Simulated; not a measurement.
# Ba2Hg, RPBE with spin-orbit coupling: a self-consistent calculation at fixed positions

Program: an electronic-structure code (development build), plane waves with its own PAW datasets. The cell matches entry 1542139 of the Crystallography Open Database, at 0.994 times its volume per atom.

## Input

Lengths are in Å, energies in eV and positions fractional. Keys for the starting density, mixing and convergence are left out.

```yaml
crystal:
  lattice:
    - [0.0, 4.191524, 0.0]
    - [4.191524, 0.0, 0.0]
    - [2.095762, 2.095762, -7.579673]
  atoms:
    - { symbol: Ba, position: [0.37, 0.37, 0.26] }
    - { symbol: Ba, position: [0.63, 0.63, 0.74] }
    - { symbol: Hg, position: [0.0, 0.0, 0.0] }
kpoints:
  mp_grid: { grid: [5, 5, 3], shift: [0.5, 0.5, 0.0] }
magnetization:
  noncollinear: true
  spin_orbit: true
scf:
  occupations: { method: fermi_dirac, width: 0.0132 }
hamiltonian:
  pseudopotentials: { kind: paw_fr }
  xc: rpbe
basis:
  ecutwfc: 420
```

## Result

- Free energy: -25797.6165 eV per cell, -8599.2055 eV per atom (its zero depends on the PAW datasets)
- Energy extrapolated to zero smearing: -25797.6150 eV per cell
- Valence electrons: 40
- k-points at the start of the run: 24
- Spin: spinor wavefunctions, with every site's spin moment under 0.01 μB

Electrons near each atom are the smooth valence density's integral over a sphere (radii in Å: Ba 1.40, Hg 1.40). The spheres may overlap, only waves up to 11 Å⁻¹ are summed, and the values aren't ionic charges.

| Atom | Electrons |
|---|---|
| Ba 1 | 7.36 |
| Ba 2 | 7.36 |
| Hg 3 | 18.60 |

Long-wave Fourier components of the smooth valence density, as its integral over the cell times exp(-iG·r), in electrons:

| h k l | d, Å | Re | Im |
|---|---|---|---|
| 0 0 1 | 7.580 | 17.5 | 0.00 |
| 0 1 0 | 4.040 | 8.20 | 0.00 |
| 0 1 1 | 4.040 | 8.19 | 0.00 |
| 1 0 0 | 4.040 | 8.20 | 0.00 |
| 1 0 1 | 4.040 | 8.19 | 0.00 |
| 0 0 2 | 3.790 | 5.14 | 0.00 |
| 0 1 -1 | 3.226 | 19.1 | 0.00 |
| 1 0 -1 | 3.226 | 19.1 | 0.00 |
| 0 1 2 | 3.226 | 19.1 | 0.00 |
| 1 0 2 | 3.226 | 19.1 | 0.00 |
| 1 1 1 | 2.964 | 19.1 | 0.00 |
| 1 -1 0 | 2.964 | 19.1 | 0.00 |
| 1 1 0 | 2.760 | 11.1 | 0.00 |
| 1 1 2 | 2.760 | 11.0 | 0.00 |

This state isn't known to be the ground state.
